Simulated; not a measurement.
# LaBi2O4S, PBE: a self-consistent calculation at fixed positions

Program: an electronic-structure code (development build), plane waves with its own PAW datasets. The cell is a crystal's, with a point defect. It was generated, and needn't be a real material.

## Input

Lengths are in Å, energies in eV and positions fractional. Keys for the starting density, mixing and convergence are left out.

```yaml
crystal:
  lattice:
    - [3.880878, 0.040918, 0.060238]
    - [0.040918, 3.681901, -0.06996]
    - [0.145377, -0.168842, 9.658994]
  atoms:
    - { symbol: La, position: [0.007557, 0.003318, 0.002376] }
    - { symbol: Bi, position: [0.501074, 0.533101, 0.737994] }
    - { symbol: Bi, position: [0.492851, 0.506357, 0.268396] }
    - { symbol: O, position: [0.502049, 0.0109, 0.839205] }
    - { symbol: O, position: [0.99981, 0.496994, 0.844231] }
    - { symbol: O, position: [0.504676, 0.007511, 0.152366] }
    - { symbol: O, position: [0.996607, 0.512992, 0.156187] }
    - { symbol: S, position: [0.994774, 0.977075, 0.499512] }
kpoints:
  mp_grid: { grid: [5, 5, 2], shift: [0.5, 0.5, 0.5] }
magnetization:
  spin_polarized: false
scf:
  occupations: { method: cold, width: 0.204 }
  lower_state_search: "off"
hamiltonian:
  pseudopotentials: { kind: paw }
  xc: pbe
basis:
  ecutwfc: 420
```

## Result

- Free energy: -34217.0527 eV per cell, -4277.1316 eV per atom (its zero depends on the PAW datasets)
- Energy extrapolated to zero smearing: -34217.0629 eV per cell
- Valence electrons: 71
- k-points at the start of the run: 25
- Spin: not polarised

Electrons near each atom are the smooth valence density's integral over a sphere (radii in Å: La 1.40, Bi 1.40, O 0.95, S 1.32). The spheres may overlap, only waves up to 11 Å⁻¹ are summed, and the values aren't ionic charges.

| Atom | Electrons |
|---|---|
| La 1 | 8.44 |
| Bi 2 | 12.97 |
| Bi 3 | 12.82 |
| O 4 | 5.81 |
| O 5 | 5.75 |
| O 6 | 5.77 |
| O 7 | 5.75 |
| S 8 | 4.98 |

Long-wave Fourier components of the smooth valence density, as its integral over the cell times exp(-iG·r), in electrons:

| h k l | d, Å | Re | Im |
|---|---|---|---|
| 0 0 1 | 9.650 | 14.6 | 0.06 |
| 0 0 2 | 4.825 | -18.7 | 0.46 |
| 1 0 0 | 3.879 | -9.86 | -0.20 |
| 0 1 0 | 3.679 | -9.51 | 2.43 |
| 1 0 1 | 3.638 | 3.64 | -0.45 |
| 1 0 -1 | 3.561 | 4.23 | 0.16 |
| 0 1 -1 | 3.481 | 4.66 | -1.10 |
| 0 1 1 | 3.397 | 2.70 | -0.70 |
| 0 0 3 | 3.217 | -12.0 | -1.23 |
| 1 0 2 | 3.070 | 23.0 | -0.46 |
| 0 1 -2 | 2.979 | 21.0 | -0.56 |
| 1 0 -2 | 2.978 | 21.6 | 0.57 |
| 0 1 2 | 2.875 | 21.3 | -2.33 |
| 1 1 0 | 2.700 | 2.40 | -0.46 |

This state isn't known to be the ground state.
